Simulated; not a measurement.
# O8P2Cl2Ge4, r2SCAN: a self-consistent calculation at fixed positions

Program: an electronic-structure code (development build), plane waves with its own PAW datasets. The cell is a known structure type with other elements put in, at an estimated volume. It was generated, and needn't be a real material.

## Input

Lengths are in Å, energies in eV and positions fractional. Keys for the starting density, mixing and convergence are left out.

```yaml
crystal:
  lattice:
    - [-13.107583, 0.0, 0.0]
    - [0.0, 0.0, 4.59541]
    - [0.0, 4.204218, 2.297705]
  atoms:
    - { symbol: O, position: [0.838, 0.296, 0.6] }
    - { symbol: O, position: [0.162, 0.896, 0.4] }
    - { symbol: O, position: [0.662, 0.296, 0.6] }
    - { symbol: O, position: [0.338, 0.896, 0.4] }
    - { symbol: O, position: [0.75, 0.945, 0.074] }
    - { symbol: O, position: [0.25, 0.019, 0.926] }
    - { symbol: P, position: [0.75, 0.043, 0.73] }
    - { symbol: P, position: [0.25, 0.773, 0.27] }
    - { symbol: Cl, position: [0.0, 0.5, 0.0] }
    - { symbol: Cl, position: [0.5, 0.5, 0.0] }
    - { symbol: O, position: [0.75, 0.767, 0.652] }
    - { symbol: O, position: [0.25, 0.419, 0.348] }
    - { symbol: Ge, position: [0.8864, 0.8089, 0.3822] }
    - { symbol: Ge, position: [0.1136, 0.1911, 0.6178] }
    - { symbol: Ge, position: [0.6136, 0.8089, 0.3822] }
    - { symbol: Ge, position: [0.3864, 0.1911, 0.6178] }
kpoints:
  mp_grid: { grid: [2, 5, 4], shift: [0.5, 0.0, 0.0] }
magnetization:
  spin_polarized: false
scf:
  occupations: { method: fermi_dirac, width: 0.0269 }
  lower_state_search: "off"
hamiltonian:
  pseudopotentials: { kind: paw }
  xc: r2scan
basis:
  ecutwfc: 500
```

## Result

- Free energy: -25447.1644 eV per cell, -1590.4478 eV per atom (its zero depends on the PAW datasets)
- Energy extrapolated to zero smearing: -25447.1644 eV per cell
- Valence electrons: 128
- k-points at the start of the run: 11
- Spin: not polarised

Electrons near each atom are the smooth valence density's integral over a sphere (radii in Å: O 0.95, P 1.39, Cl 1.28, Ge 1.40). The spheres may overlap, only waves up to 11 Å⁻¹ are summed, and the values aren't ionic charges.

| Atom | Electrons |
|---|---|
| O 1 | 5.91 |
| O 2 | 5.91 |
| O 3 | 5.91 |
| O 4 | 5.91 |
| O 5 | 5.98 |
| O 6 | 5.98 |
| P 7 | 10.35 |
| P 8 | 10.35 |
| Cl 9 | 6.17 |
| Cl 10 | 6.17 |
| O 11 | 5.98 |
| O 12 | 5.98 |
| Ge 13 | 12.40 |
| Ge 14 | 12.40 |
| Ge 15 | 12.40 |
| Ge 16 | 12.40 |

Long-wave Fourier components of the smooth valence density, as its integral over the cell times exp(-iG·r), in electrons:

| h k l | d, Å | Re | Im |
|---|---|---|---|
| 2 0 0 | 6.554 | -21.0 | 0.00 |
| 0 0 1 | 4.204 | -37.0 | 0.00 |
| 0 1 0 | 4.032 | 20.1 | 1.70 |
| 0 1 1 | 4.032 | 20.1 | 1.70 |
| 1 0 1 | 4.003 | 0.11 | 0.00 |
| 1 0 -1 | 4.003 | -0.11 | 0.00 |
| 1 1 0 | 3.854 | -19.1 | -2.84 |
| 1 -1 0 | 3.854 | 19.1 | -2.84 |
| 1 1 1 | 3.854 | 19.1 | 2.84 |
| 1 -1 -1 | 3.854 | -19.1 | 2.84 |
| 2 0 1 | 3.539 | 8.70 | 0.00 |
| 2 0 -1 | 3.539 | 8.70 | 0.00 |
| 2 1 0 | 3.434 | -16.2 | -3.36 |
| 2 -1 0 | 3.434 | -16.2 | 3.36 |

This state isn't known to be the ground state.
